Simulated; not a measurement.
# S2PtRb2, PBEsol: a self-consistent calculation at fixed positions

Program: an electronic-structure code (development build), plane waves with its own PAW datasets. The cell is strained, with displaced atoms. It was generated, and needn't be a real material.

## Input

Lengths are in Å, energies in eV and positions fractional. Keys for the starting density, mixing and convergence are left out.

```yaml
crystal:
  lattice:
    - [-0.017964, 0.014756, 3.553672]
    - [4.660397, -3.524708, 1.737623]
    - [4.728956, 3.592834, -1.786334]
  atoms:
    - { symbol: S, position: [0.704892, 0.807113, 0.188423] }
    - { symbol: S, position: [0.256575, 0.172183, 0.767002] }
    - { symbol: Pt, position: [0.970202, 0.004801, 0.004528] }
    - { symbol: Rb, position: [0.467659, 0.678922, 0.669999] }
    - { symbol: Rb, position: [0.517858, 0.354761, 0.290346] }
kpoints:
  mp_grid: { grid: [6, 3, 3], shift: [0.0, 0.5, 0.5] }
magnetization:
  spin_polarized: false
scf:
  occupations: { method: fermi_dirac }
  lower_state_search: "off"
hamiltonian:
  pseudopotentials: { kind: paw }
  xc: pbesol
basis:
  ecutwfc: 420
```

## Result

- Free energy: -20591.5192 eV per cell, -4118.3038 eV per atom (its zero depends on the PAW datasets)
- Energy extrapolated to zero smearing: -20591.5191 eV per cell
- Valence electrons: 48
- k-points at the start of the run: 28
- Spin: not polarised

Electrons near each atom are the smooth valence density's integral over a sphere (radii in Å: S 1.32, Pt 1.40, Rb 1.40). The spheres may overlap, only waves up to 11 Å⁻¹ are summed, and the values aren't ionic charges.

| Atom | Electrons |
|---|---|
| S 1 | 5.76 |
| S 2 | 5.55 |
| Pt 3 | 17.48 |
| Rb 4 | 7.51 |
| Rb 5 | 7.51 |

Long-wave Fourier components of the smooth valence density, as the integral over the cell of the density times exp(-iG·r), in electrons:

| h k l | d, Å | Re | Im |
|---|---|---|---|
| 0 0 1 | 5.719 | 12.7 | -0.75 |
| 0 1 0 | 5.640 | 12.2 | 0.56 |
| 0 1 1 | 4.694 | 15.3 | 0.73 |
| 0 1 -1 | 3.566 | 16.7 | -1.89 |
| 1 0 -1 | 3.335 | 7.36 | 2.55 |
| 1 1 0 | 3.312 | 11.8 | 0.33 |
| 1 0 0 | 3.191 | 1.60 | 1.63 |
| 1 1 -1 | 3.170 | 0.20 | 3.53 |
| 0 1 2 | 2.881 | 18.1 | 0.33 |
| 0 0 2 | 2.859 | 0.72 | -3.17 |
| 0 2 1 | 2.851 | 20.2 | -0.84 |
| 0 2 0 | 2.820 | 3.71 | -0.28 |
| 1 0 -2 | 2.646 | 13.7 | 1.37 |
| 1 -1 -1 | 2.643 | 12.9 | 2.59 |

This state isn't known to be the ground state.
